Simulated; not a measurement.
# BBr4, a composed functional: a self-consistent calculation at fixed positions

Program: an electronic-structure code (development build), plane waves with its own PAW datasets. The system is an isolated atom, molecule or cluster in a periodic box.

## Input

Lengths are in Å, energies in eV and positions fractional. Keys for the starting density, mixing and convergence are left out.

```yaml
crystal:
  lattice:
    - [12.368965, 0.0, 0.0]
    - [0.0, 12.211712, 0.0]
    - [0.0, 0.0, 12.41224]
  atoms:
    - { symbol: B, position: [0.542211221, 0.511717527, 0.482534381] }
    - { symbol: Br, position: [0.594395787, 0.612854192, 0.380891221] }
    - { symbol: Br, position: [0.61777616, 0.387145808, 0.488624935] }
    - { symbol: Br, position: [0.38222384, 0.464682211, 0.408390352] }
    - { symbol: Br, position: [0.517119974, 0.575060847, 0.619108779] }
kpoints:
  mp_grid: { grid: [1, 1, 1], shift: [0.0, 0.0, 0.0] }
magnetization:
  spin_polarized: true
scf:
  occupations: { method: fermi_dirac }
hamiltonian:
  pseudopotentials: { kind: paw }
  xc:
    exchange: { pbe: { weight: 1.0, kappa: 1.069, mu: 0.183 } }
    correlation: pbesol
basis:
  ecutwfc: 420
```

## Result

- Free energy: -11245.4427 eV per cell, -2249.0885 eV per atom (its zero depends on the PAW datasets)
- Energy extrapolated to zero smearing: -11245.3244 eV per cell
- Valence electrons: 31
- k-points at the start of the run: 1
- Spin: collinear
- Total spin moment of the cell: about 0.7 μB

Electrons near each atom are the smooth valence density's integral over a sphere (radii in Å: B 1.15, Br 1.40). The spheres may overlap, only waves up to 11 Å⁻¹ are summed, and the values aren't ionic charges. The spin moments are the program's own, from other spheres that don't overlap.

| Atom | Electrons | Spin moment, μB |
|---|---|---|
| B 1 | 3.47 | -0.01 |
| Br 2 | 6.20 | 0.06 |
| Br 3 | 6.31 | 0.03 |
| Br 4 | 5.94 | 0.19 |
| Br 5 | 6.20 | 0.03 |

Long-wave Fourier components of the smooth valence density, as its integral over the cell times exp(-iG·r), in electrons:

| h k l | d, Å | Re | Im |
|---|---|---|---|
| 0 0 1 | 12.412 | -24.7 | -4.40 |
| 1 0 0 | 12.369 | -24.6 | 5.09 |
| 0 1 0 | 12.212 | -25.2 | 1.75 |
| 1 0 1 | 8.761 | 19.5 | -1.94 |
| 1 0 -1 | 8.761 | 19.5 | -6.83 |
| 0 1 1 | 8.705 | 19.9 | 3.33 |
| 0 1 -1 | 8.705 | 20.3 | -3.49 |
| 1 1 0 | 8.690 | 19.3 | -5.37 |
| 1 -1 0 | 8.690 | 20.9 | -0.67 |
| 1 1 1 | 7.119 | -15.1 | 3.25 |
| 1 1 -1 | 7.119 | -16.8 | 3.77 |
| 1 -1 1 | 7.119 | -15.8 | -1.55 |
| 1 -1 -1 | 7.119 | -16.1 | 5.17 |
| 0 0 2 | 6.206 | 11.1 | 6.45 |

This state isn't known to be the ground state.
